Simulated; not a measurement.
# Ti2O4, HSE06: a self-consistent calculation at fixed positions

Program: an electronic-structure code (development build), plane waves with its own PAW datasets. The cell is strained, with displaced atoms. It was generated, and needn't be a real material.

## Input

Lengths are in Å, energies in eV and positions fractional. Keys for the starting density, mixing and convergence are left out.

```yaml
crystal:
  lattice:
    - [-2.01628619, 1.91595869, 4.88850814]
    - [1.88694725, -1.91582005, 4.83704386]
    - [2.06706615, 1.96660002, -4.88845303]
  atoms:
    - { symbol: Ti, position: [0.00037763, 0.00588856, 0.00231535], spin: 1.0 }
    - { symbol: Ti, position: [0.74885881, 0.24353415, 0.49260243], spin: 1.0 }
    - { symbol: O, position: [0.16758602, 0.18385745, 0.99207293], spin: 0.0 }
    - { symbol: O, position: [0.93511678, 0.42110242, 0.50062081], spin: 0.0 }
    - { symbol: O, position: [0.57172298, 0.07391998, 0.50505174], spin: 0.0 }
    - { symbol: O, position: [0.8207032, 0.81676222, 0.99179549], spin: 0.0 }
kpoints:
  mp_grid: { grid: [3, 3, 4], shift: [0, 0, 0] }
magnetization:
  spin_polarized: true
scf:
  occupations: { method: fermi_dirac }
hamiltonian:
  pseudopotentials: { kind: paw }
  xc: hse06
basis:
  ecutwfc: 420
```

## Result

The hybrid ran on the mesh above. Its free energy and density were then corrected to a 5×5×6 mesh, by adding the change that a PBE run showed between the two meshes.

- Free energy: -7272.7427 eV per cell, -1212.1238 eV per atom (its zero depends on the PAW datasets)
- Valence electrons: 48
- k-points at the start of the run: 19
- Spin: collinear, with every site's spin moment under 0.01 μB

Electrons near each atom are the smooth valence density's integral over a sphere (radii in Å: Ti 1.40, O 0.95). The spheres may overlap, only waves up to 11 Å⁻¹ are summed, and the values aren't ionic charges.

| Atom | Electrons |
|---|---|
| Ti 1 | 12.35 |
| Ti 2 | 12.32 |
| O 3 | 5.89 |
| O 4 | 5.86 |
| O 5 | 5.87 |
| O 6 | 5.85 |

Long-wave Fourier components of the smooth valence density, as its integral over the cell times exp(-iG·r), in electrons:

| h k l | d, Å | Re | Im |
|---|---|---|---|
| 1 1 -1 | 4.862 | 0.04 | -0.03 |
| 1 0 -1 | 3.695 | 12.5 | -12.2 |
| 0 1 0 | 3.628 | 12.5 | -13.0 |
| 1 0 0 | 3.606 | 12.7 | 12.3 |
| 0 1 -1 | 3.604 | 12.0 | 12.1 |
| 0 0 1 | 2.806 | 0.00 | 0.20 |
| 1 -1 0 | 2.734 | -0.01 | 1.09 |
| 2 1 -2 | 2.539 | -1.51 | -1.52 |
| 2 1 -1 | 2.489 | -1.65 | 1.34 |
| 1 2 -2 | 2.487 | -2.02 | 1.96 |
| 1 2 -1 | 2.474 | -1.68 | -1.98 |
| 1 1 -2 | 2.450 | 2.20 | -0.15 |
| 2 2 -2 | 2.431 | 8.16 | -0.26 |
| 1 1 0 | 2.411 | 2.32 | -0.10 |

This state isn't known to be the ground state. A hybrid can settle in a wrong state on a partly filled d or f shell, so these values are doubtful.
